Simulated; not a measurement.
# TeRb2Cl6, r2SCAN: a self-consistent calculation at fixed positions

Program: an electronic-structure code (development build), plane waves with its own PAW datasets. The cell is strained, with displaced atoms. It was generated, and needn't be a real material.

## Input

Lengths are in Å, energies in eV and positions fractional. Keys for the starting density, mixing and convergence are left out.

```yaml
crystal:
  lattice:
    - [-0.113579, 5.1795, 5.270893]
    - [4.972041, 0.058146, 5.099168]
    - [4.968868, 5.004603, 0.061318]
  atoms:
    - { symbol: Te, position: [0.928408, 0.042499, 0.040121] }
    - { symbol: Rb, position: [0.218986, 0.242415, 0.262227] }
    - { symbol: Rb, position: [0.788231, 0.782835, 0.679509] }
    - { symbol: Cl, position: [0.765152, 0.243211, 0.280247] }
    - { symbol: Cl, position: [0.240505, 0.765359, 0.275204] }
    - { symbol: Cl, position: [0.239468, 0.74109, 0.741308] }
    - { symbol: Cl, position: [0.739143, 0.200095, 0.810665] }
    - { symbol: Cl, position: [0.214184, 0.273016, 0.74637] }
    - { symbol: Cl, position: [0.736787, 0.754337, 0.240322] }
kpoints:
  mp_grid: { grid: [3, 3, 3], shift: [0.0, 0.0, 0.0] }
magnetization:
  spin_polarized: false
scf:
  occupations: { method: tetrahedron }
  lower_state_search: "off"
hamiltonian:
  pseudopotentials: { kind: paw }
  xc: r2scan
basis:
  ecutwfc: 500
```

## Result

- Free energy: -20062.8854 eV per cell, -2229.2095 eV per atom (its zero depends on the PAW datasets)
- Valence electrons: 76
- k-points at the start of the run: 14
- Spin: not polarised

Electrons near each atom are the smooth valence density's integral over a sphere (radii in Å: Te 1.40, Rb 1.40, Cl 1.28). The spheres may overlap, only waves up to 11 Å⁻¹ are summed, and the values aren't ionic charges.

| Atom | Electrons |
|---|---|
| Te 1 | 14.15 |
| Rb 2 | 7.45 |
| Rb 3 | 7.46 |
| Cl 4 | 6.33 |
| Cl 5 | 6.21 |
| Cl 6 | 6.17 |
| Cl 7 | 6.39 |
| Cl 8 | 6.17 |
| Cl 9 | 6.21 |

Long-wave Fourier components of the smooth valence density, as the integral over the cell of the density times exp(-iG·r), in electrons:

| h k l | d, Å | Re | Im |
|---|---|---|---|
| 1 0 0 | 6.043 | 16.9 | 5.25 |
| 1 1 1 | 5.865 | 8.39 | -0.85 |
| 0 1 0 | 5.780 | 16.1 | -2.82 |
| 0 0 1 | 5.773 | 9.31 | -4.08 |
| 1 1 0 | 5.149 | 10.9 | 5.04 |
| 1 0 1 | 5.058 | 10.5 | 3.90 |
| 0 1 1 | 5.025 | 9.02 | -9.65 |
| 2 1 1 | 3.693 | 10.8 | 2.13 |
| 1 0 -1 | 3.635 | 7.72 | 6.37 |
| 1 -1 0 | 3.606 | 9.27 | 10.5 |
| 1 2 1 | 3.560 | 10.8 | -3.76 |
| 0 1 -1 | 3.530 | 11.7 | -3.44 |
| 1 1 2 | 3.526 | 11.6 | 4.47 |
| 2 1 0 | 3.158 | 2.09 | 5.69 |

This state isn't known to be the ground state.
